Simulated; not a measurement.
# Ag6Se4Cs2, r2SCAN: a self-consistent calculation at fixed positions

Program: an electronic-structure code (development build), plane waves with its own PAW datasets. The cell is a known structure type with other elements put in, at an estimated volume. It was generated, and needn't be a real material.

## Input

Lengths are in Å, energies in eV and positions fractional. Keys for the starting density, mixing and convergence are left out.

```yaml
crystal:
  lattice:
    - [0.0, 4.520041, 0.0]
    - [8.588763, -2.26002, 0.0]
    - [3.511612, 0.0, -8.256804]
  atoms:
    - { symbol: Ag, position: [0.6925, 0.385, 0.542] }
    - { symbol: Ag, position: [0.3075, 0.615, 0.458] }
    - { symbol: Se, position: [0.5204, 0.0408, 0.7735] }
    - { symbol: Se, position: [0.4796, 0.9592, 0.2265] }
    - { symbol: Se, position: [0.2018, 0.4036, 0.2991] }
    - { symbol: Se, position: [0.7982, 0.5964, 0.7009] }
    - { symbol: Ag, position: [0.0622, 0.1244, 0.5922] }
    - { symbol: Ag, position: [0.9378, 0.8756, 0.4078] }
    - { symbol: Cs, position: [0.1347, 0.2694, 0.9535] }
    - { symbol: Cs, position: [0.8653, 0.7306, 0.0465] }
    - { symbol: Ag, position: [0.5878, 0.1756, 0.3745] }
    - { symbol: Ag, position: [0.4122, 0.8244, 0.6255] }
kpoints:
  mp_grid: { grid: [4, 3, 2], shift: [0.5, 0.5, 0.0] }
magnetization:
  spin_polarized: false
scf:
  occupations: { method: fermi_dirac }
  lower_state_search: "off"
hamiltonian:
  pseudopotentials: { kind: paw }
  xc: r2scan
basis:
  ecutwfc: 500
```

## Result

- Free energy: -78914.3238 eV per cell, -6576.1937 eV per atom (its zero depends on the PAW datasets)
- Energy extrapolated to zero smearing: -78914.3228 eV per cell
- Valence electrons: 196
- k-points at the start of the run: 12
- Spin: not polarised

Electrons near each atom are the smooth valence density's integral over a sphere (radii in Å: Ag 1.40, Se 1.40, Cs 1.40). The spheres may overlap, only waves up to 11 Å⁻¹ are summed, and the values aren't ionic charges.

| Atom | Electrons |
|---|---|
| Ag 1 | 18.00 |
| Ag 2 | 18.00 |
| Se 3 | 15.01 |
| Se 4 | 15.01 |
| Se 5 | 14.96 |
| Se 6 | 14.96 |
| Ag 7 | 18.01 |
| Ag 8 | 18.01 |
| Cs 9 | 6.71 |
| Cs 10 | 6.71 |
| Ag 11 | 18.01 |
| Ag 12 | 18.01 |

Long-wave Fourier components of the smooth valence density, as its integral over the cell times exp(-iG·r), in electrons:

| h k l | d, Å | Re | Im |
|---|---|---|---|
| 0 0 1 | 8.257 | -79.9 | 0.00 |
| 0 1 0 | 7.904 | 17.2 | 0.00 |
| 0 1 1 | 7.316 | -3.76 | 0.00 |
| 0 1 -1 | 4.841 | 10.6 | 0.00 |
| 0 1 2 | 4.441 | -5.45 | 0.00 |
| 1 -1 0 | 4.346 | -20.2 | 0.00 |
| 1 0 0 | 4.346 | -20.2 | 0.00 |
| 0 2 1 | 4.275 | 26.9 | 0.00 |
| 0 0 2 | 4.128 | 0.15 | 0.00 |
| 1 0 1 | 4.029 | -9.47 | 0.00 |
| 1 -1 -1 | 4.029 | -9.47 | 0.00 |
| 0 2 0 | 3.952 | 8.50 | 0.00 |
| 1 0 -1 | 3.686 | 18.3 | 0.00 |
| 1 -1 1 | 3.686 | 18.3 | 0.00 |

This state isn't known to be the ground state.
